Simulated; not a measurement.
# Ge2EuRu2, a composed functional: a self-consistent calculation at fixed positions

Program: an electronic-structure code (development build), plane waves with its own PAW datasets. The cell is a known structure type with other elements put in, at an estimated volume. It was generated, and needn't be a real material.

## Input

Lengths are in Å, energies in eV and positions fractional. Keys for the starting density, mixing and convergence are left out.

```yaml
crystal:
  lattice:
    - [0.0, 4.28612476, 0.0]
    - [4.28612476, 0.0, 0.0]
    - [2.14306188, 2.14306188, -4.99679263]
  atoms:
    - { symbol: Ge, position: [0.375, 0.375, 0.25] }
    - { symbol: Ge, position: [0.625, 0.625, 0.75] }
    - { symbol: Eu, position: [0.0, 0.0, 0.0], spin: 7.0 }
    - { symbol: Ru, position: [0.75, 0.25, 0.5], spin: -2.0 }
    - { symbol: Ru, position: [0.25, 0.75, 0.5], spin: 2.0 }
kpoints:
  mp_grid: { grid: [3, 3, 2], shift: [0, 0, 0] }
magnetization:
  spin_polarized: true
scf:
  occupations: { method: fermi_dirac }
hamiltonian:
  pseudopotentials: { kind: paw }
  xc: { preset: r2scan0, exx: 0.213 }
basis:
  ecutwfc: 500
```

## Result

The hybrid ran on the mesh above. Its free energy and density were then corrected to a 5×5×4 mesh, by adding the change that an r2SCAN run showed between the two meshes.

- Free energy: -29163.9374 eV per cell, -5832.7875 eV per atom (its zero depends on the PAW datasets)
- Valence electrons: 77
- k-points at the start of the run: 8
- Spin: collinear
- Total spin moment of the cell: about 7.3 μB

Electrons near each atom are the smooth valence density's integral over a sphere (radii in Å: Ge 1.40, Eu 1.40, Ru 1.40). The spheres may overlap, only waves up to 11 Å⁻¹ are summed, and the values aren't ionic charges. The spin moments are the program's own, from other spheres that don't overlap.

| Atom | Electrons | Spin moment, μB |
|---|---|---|
| Ge 1 | 13.41 | 0.01 |
| Ge 2 | 13.41 | 0.01 |
| Eu 3 | 14.85 | 6.94 |
| Ru 4 | 15.34 | 0.01 |
| Ru 5 | 15.34 | 0.01 |

Long-wave Fourier components of the smooth valence density, as its integral over the cell times exp(-iG·r), in electrons:

| h k l | d, Å | Re | Im |
|---|---|---|---|
| 0 0 1 | 4.997 | -13.2 | 0.00 |
| 0 1 0 | 3.939 | -3.71 | 0.00 |
| 0 1 1 | 3.939 | -3.70 | 0.00 |
| 1 0 0 | 3.939 | -3.71 | 0.00 |
| 1 0 1 | 3.939 | -3.70 | 0.00 |
| 1 1 1 | 3.031 | 9.78 | 0.00 |
| 1 -1 0 | 3.031 | 9.79 | 0.00 |
| 0 1 -1 | 2.630 | 21.3 | 0.00 |
| 1 0 -1 | 2.630 | 21.3 | 0.00 |
| 0 1 2 | 2.630 | 21.3 | 0.00 |
| 1 0 2 | 2.630 | 21.3 | 0.00 |
| 1 1 0 | 2.591 | 25.1 | 0.00 |
| 1 1 2 | 2.591 | 25.1 | 0.00 |
| 1 -1 1 | 2.591 | 25.1 | 0.00 |

This state isn't known to be the ground state.
